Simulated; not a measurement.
# O7In2Ge2, r2SCAN: a self-consistent calculation at fixed positions

Program: an electronic-structure code (development build), plane waves with its own PAW datasets. The cell is strained, with displaced atoms. It was generated, and needn't be a real material.

## Input

Lengths are in Å, energies in eV and positions fractional. Keys for the starting density, mixing and convergence are left out.

```yaml
crystal:
  lattice:
    - [-3.288527, -0.065181, 4.228126]
    - [0.970975, -4.963649, 0.035622]
    - [3.360584, 0.01582, 4.282582]
  atoms:
    - { symbol: O, position: [0.000968, 0.005438, 0.994793] }
    - { symbol: O, position: [0.604394, 0.769012, 0.453487] }
    - { symbol: O, position: [0.41505, 0.190581, 0.578681] }
    - { symbol: O, position: [0.907788, 0.266532, 0.415734] }
    - { symbol: O, position: [0.401592, 0.689777, 0.926064] }
    - { symbol: O, position: [0.095491, 0.737963, 0.581002] }
    - { symbol: O, position: [0.563934, 0.296238, 0.100665] }
    - { symbol: In, position: [0.341427, 0.521892, 0.291884] }
    - { symbol: In, position: [0.699138, 0.485603, 0.697172] }
    - { symbol: Ge, position: [0.758859, 0.091364, 0.238443] }
    - { symbol: Ge, position: [0.245288, 0.919077, 0.756156] }
kpoints:
  mp_grid: { grid: [4, 4, 4], shift: [0.5, 0.0, 0.0] }
magnetization:
  spin_polarized: false
scf:
  occupations: { method: fermi_dirac }
  lower_state_search: "off"
hamiltonian:
  pseudopotentials: { kind: paw }
  xc: r2scan
basis:
  ecutwfc: 500
```

## Result

- Free energy: -23809.4437 eV per cell, -2164.4949 eV per atom (its zero depends on the PAW datasets)
- Energy extrapolated to zero smearing: -23809.4437 eV per cell
- Valence electrons: 96
- k-points at the start of the run: 32
- Spin: not polarised

Electrons near each atom are the smooth valence density's integral over a sphere (radii in Å: O 0.95, In 1.40, Ge 1.40). The spheres may overlap, only waves up to 11 Å⁻¹ are summed, and the values aren't ionic charges.

| Atom | Electrons |
|---|---|
| O 1 | 5.88 |
| O 2 | 5.81 |
| O 3 | 5.92 |
| O 4 | 5.85 |
| O 5 | 5.83 |
| O 6 | 5.83 |
| O 7 | 5.86 |
| In 8 | 11.70 |
| In 9 | 11.50 |
| Ge 10 | 14.92 |
| Ge 11 | 15.60 |

Long-wave Fourier components of the smooth valence density, as its integral over the cell times exp(-iG·r), in electrons:

| h k l | d, Å | Re | Im |
|---|---|---|---|
| 0 0 1 | 5.222 | -9.69 | 0.15 |
| 1 0 0 | 5.150 | -11.8 | 0.45 |
| 0 1 0 | 4.975 | 3.41 | -0.15 |
| 1 0 1 | 4.255 | 13.9 | -0.36 |
| 0 1 1 | 3.908 | -8.38 | 0.64 |
| 1 -1 0 | 3.846 | -3.95 | -1.45 |
| 1 1 0 | 3.359 | 29.1 | -1.48 |
| 0 1 -1 | 3.358 | 21.0 | -2.24 |
| 1 0 -1 | 3.270 | -13.0 | -3.55 |
| 1 1 1 | 3.252 | 37.3 | -1.15 |
| 1 -1 1 | 3.215 | 37.0 | 0.16 |
| 1 -1 -1 | 2.991 | -28.6 | 3.04 |
| 1 0 2 | 2.616 | 8.77 | 1.65 |
| 0 0 2 | 2.611 | -10.7 | -2.78 |

This state isn't known to be the ground state.
